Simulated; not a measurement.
# Cl5Zr, r2SCAN: a self-consistent calculation at fixed positions

Program: an electronic-structure code (development build), plane waves with its own PAW datasets. The system is an isolated atom, molecule or cluster in a periodic box.

## Input

Lengths are in Å, energies in eV and positions fractional. Keys for the starting density, mixing and convergence are left out.

```yaml
crystal:
  lattice:
    - [15.297021, 0.0, 0.0]
    - [0.0, 15.297021, 0.0]
    - [0.0, 0.0, 15.297021]
  atoms:
    - { symbol: Cl, position: [0.5, 0.660668727, 0.339331273] }
    - { symbol: Cl, position: [0.5, 0.5, 0.5] }
    - { symbol: Cl, position: [0.660668727, 0.660668727, 0.5] }
    - { symbol: Cl, position: [0.339331273, 0.660668727, 0.5] }
    - { symbol: Cl, position: [0.5, 0.660668727, 0.660668727] }
    - { symbol: Zr, position: [0.5, 0.660668727, 0.5] }
kpoints:
  mp_grid: { grid: [1, 1, 1], shift: [0.0, 0.0, 0.0] }
magnetization:
  spin_polarized: false
scf:
  occupations: { method: fermi_dirac }
  lower_state_search: "off"
hamiltonian:
  pseudopotentials: { kind: paw }
  xc: r2scan
basis:
  ecutwfc: 500
```

## Result

- Free energy: -9620.9250 eV per cell, -1603.4875 eV per atom (its zero depends on the PAW datasets)
- Energy extrapolated to zero smearing: -9620.7936 eV per cell
- Valence electrons: 47
- k-points at the start of the run: 1
- Spin: not polarised

Electrons near each atom are the smooth valence density's integral over a sphere (radii in Å: Cl 1.28, Zr 1.40). The spheres may overlap, only waves up to 11 Å⁻¹ are summed, and the values aren't ionic charges.

| Atom | Electrons |
|---|---|
| Cl 1 | 6.15 |
| Cl 2 | 6.12 |
| Cl 3 | 6.15 |
| Cl 4 | 6.15 |
| Cl 5 | 6.15 |
| Zr 6 | 9.86 |

Long-wave Fourier components of the smooth valence density, as its integral over the cell times exp(-iG·r), in electrons:

| h k l | d, Å | Re | Im |
|---|---|---|---|
| 0 0 1 | 15.297 | -39.2 | 0.00 |
| 0 1 0 | 15.297 | -27.6 | 32.8 |
| 1 0 0 | 15.297 | -39.2 | 0.00 |
| 0 1 1 | 10.817 | 23.5 | -26.5 |
| 0 1 -1 | 10.817 | 23.5 | -26.5 |
| 1 0 1 | 10.817 | 31.7 | 0.00 |
| 1 0 -1 | 10.817 | 31.7 | 0.00 |
| 1 1 0 | 10.817 | 23.5 | -26.5 |
| 1 -1 0 | 10.817 | 23.5 | 26.5 |
| 1 1 1 | 8.832 | -19.5 | 20.6 |
| 1 1 -1 | 8.832 | -19.5 | 20.6 |
| 1 -1 1 | 8.832 | -19.5 | -20.6 |
| 1 -1 -1 | 8.832 | -19.5 | -20.6 |
| 0 0 2 | 7.649 | 23.5 | 0.00 |

This state isn't known to be the ground state.
